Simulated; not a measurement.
# Sb6La8, r2SCAN: a self-consistent calculation at fixed positions

Program: an electronic-structure code (development build), plane waves with its own PAW datasets. The cell is a slab in vacuum. It was generated, and needn't be a real material.

## Input

Lengths are in Å, energies in eV and positions fractional. Keys for the starting density, mixing and convergence are left out.

```yaml
crystal:
  lattice:
    - [8.13561, 0.0, 0.0]
    - [-2.266045, -8.274903, 0.0]
    - [0.0, 0.0, 18.932656]
  atoms:
    - { symbol: Sb, position: [0.20022, 0.810976, 0.328652] }
    - { symbol: Sb, position: [0.151402, 0.283718, 0.060244] }
    - { symbol: Sb, position: [0.57398, 0.440008, 0.238783] }
    - { symbol: Sb, position: [0.539742, 0.908056, 0.146914] }
    - { symbol: Sb, position: [0.02785, 0.231203, 0.273032] }
    - { symbol: Sb, position: [0.969709, 0.723564, 0.111677] }
    - { symbol: La, position: [0.840495, 0.794315, 0.233089] }
    - { symbol: La, position: [0.28657, 0.59816, 0.19737] }
    - { symbol: La, position: [0.589054, 0.060433, 0.310744] }
    - { symbol: La, position: [0.844195, 0.989874, 0.004631] }
    - { symbol: La, position: [0.259809, 0.092645, 0.19427] }
    - { symbol: La, position: [0.522137, 0.534367, 0.069935] }
    - { symbol: La, position: [0.323089, 0.96013, 0.030718] }
    - { symbol: La, position: [0.82083, 0.302399, 0.143717] }
kpoints:
  mp_grid: { grid: [3, 2, 1], shift: [0.0, 0.5, 0.0] }
magnetization:
  spin_polarized: false
scf:
  occupations: { method: cold, width: 0.0403 }
  lower_state_search: "off"
hamiltonian:
  pseudopotentials: { kind: paw }
  xc: r2scan
basis:
  ecutwfc: 500
```

## Result

- Free energy: -89118.7225 eV per cell, -6365.6230 eV per atom (its zero depends on the PAW datasets)
- Energy extrapolated to zero smearing: -89118.7243 eV per cell
- Valence electrons: 178
- k-points at the start of the run: 3
- Spin: not polarised

Electrons near each atom are the smooth valence density's integral over a sphere (radii in Å: Sb 1.40, La 1.40). The spheres may overlap, only waves up to 11 Å⁻¹ are summed, and the values aren't ionic charges.

| Atom | Electrons |
|---|---|
| Sb 1 | 13.10 |
| Sb 2 | 13.23 |
| Sb 3 | 13.24 |
| Sb 4 | 13.33 |
| Sb 5 | 13.20 |
| Sb 6 | 13.32 |
| La 7 | 8.30 |
| La 8 | 8.23 |
| La 9 | 8.12 |
| La 10 | 8.13 |
| La 11 | 8.27 |
| La 12 | 8.18 |
| La 13 | 8.19 |
| La 14 | 8.19 |

Long-wave Fourier components of the smooth valence density, as its integral over the cell times exp(-iG·r), in electrons:

| h k l | d, Å | Re | Im |
|---|---|---|---|
| 0 0 1 | 18.933 | 67.4 | -125 |
| 0 0 2 | 9.466 | -35.6 | -52.4 |
| 0 1 0 | 8.275 | 17.6 | 3.57 |
| 1 0 0 | 7.847 | 4.32 | -11.6 |
| 0 1 1 | 7.582 | 6.98 | -7.16 |
| 0 1 -1 | 7.582 | 1.31 | 5.53 |
| 1 0 1 | 7.249 | -4.27 | -0.39 |
| 1 0 -1 | 7.249 | 9.30 | -0.38 |
| 1 -1 0 | 6.636 | 3.20 | 2.16 |
| 0 0 3 | 6.311 | 2.98 | 0.90 |
| 1 -1 1 | 6.262 | 11.7 | 9.70 |
| 1 -1 -1 | 6.262 | 16.6 | 4.75 |
| 0 1 2 | 6.230 | 7.89 | 10.1 |
| 0 1 -2 | 6.230 | 3.86 | -8.12 |

This state isn't known to be the ground state.
